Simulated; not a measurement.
# Cu5Sr, PBE: a self-consistent calculation at fixed positions

Program: an electronic-structure code (development build), plane waves with its own PAW datasets. The cell matches entry 1524108 of the Crystallography Open Database, at 0.973 times its volume per atom.

## Input

Lengths are in Å, energies in eV and positions fractional. Keys for the starting density, mixing and convergence are left out.

```yaml
crystal:
  lattice:
    - [5.213643, 0.0, 0.0]
    - [-2.606821, 4.515147, 0.0]
    - [0.0, 0.0, 4.021472]
  atoms:
    - { symbol: Cu, position: [0.3333, 0.6667, 0.0] }
    - { symbol: Cu, position: [0.6666, 0.3333, 0.0] }
    - { symbol: Sr, position: [0.0, 0.0, 0.0] }
    - { symbol: Cu, position: [0.5, 0.0, 0.5] }
    - { symbol: Cu, position: [0.5, 0.5, 0.5] }
    - { symbol: Cu, position: [0.0, 0.5, 0.5] }
kpoints:
  mp_grid: { grid: [4, 4, 5], shift: [0.0, 0.0, 0.0] }
magnetization:
  spin_polarized: false
scf:
  occupations: { method: fermi_dirac }
  lower_state_search: "off"
hamiltonian:
  pseudopotentials: { kind: paw }
  xc: pbe
basis:
  ecutwfc: 420
```

## Result

- Free energy: -36670.4197 eV per cell, -6111.7366 eV per atom (its zero depends on the PAW datasets)
- Energy extrapolated to zero smearing: -36670.3628 eV per cell
- Valence electrons: 105
- k-points at the start of the run: 21
- Spin: not polarised

Electrons near each atom are the smooth valence density's integral over a sphere (radii in Å: Cu 1.40, Sr 1.40). The spheres may overlap, only waves up to 11 Å⁻¹ are summed, and the values aren't ionic charges.

| Atom | Electrons |
|---|---|
| Cu 1 | 18.62 |
| Cu 2 | 18.62 |
| Sr 3 | 8.19 |
| Cu 4 | 18.63 |
| Cu 5 | 18.63 |
| Cu 6 | 18.63 |

Long-wave Fourier components of the smooth valence density, as its integral over the cell times exp(-iG·r), in electrons:

| h k l | d, Å | Re | Im |
|---|---|---|---|
| 1 0 0 | 4.515 | -26.8 | -0.01 |
| 1 -1 0 | 4.515 | -26.8 | -0.01 |
| 0 1 0 | 4.515 | -26.7 | 0.00 |
| 0 0 1 | 4.021 | -9.97 | 0.00 |
| 1 0 1 | 3.003 | 4.66 | 0.00 |
| 1 0 -1 | 3.003 | 4.66 | 0.00 |
| 1 -1 1 | 3.003 | 4.66 | 0.00 |
| 1 -1 -1 | 3.003 | 4.66 | 0.00 |
| 0 1 1 | 3.003 | 4.67 | 0.00 |
| 0 1 -1 | 3.003 | 4.67 | 0.00 |
| 2 -1 0 | 2.607 | 17.4 | 0.02 |
| 1 -2 0 | 2.607 | 17.4 | 0.01 |
| 1 1 0 | 2.607 | 17.4 | 0.01 |
| 2 0 0 | 2.258 | 27.8 | -0.01 |

This state isn't known to be the ground state.
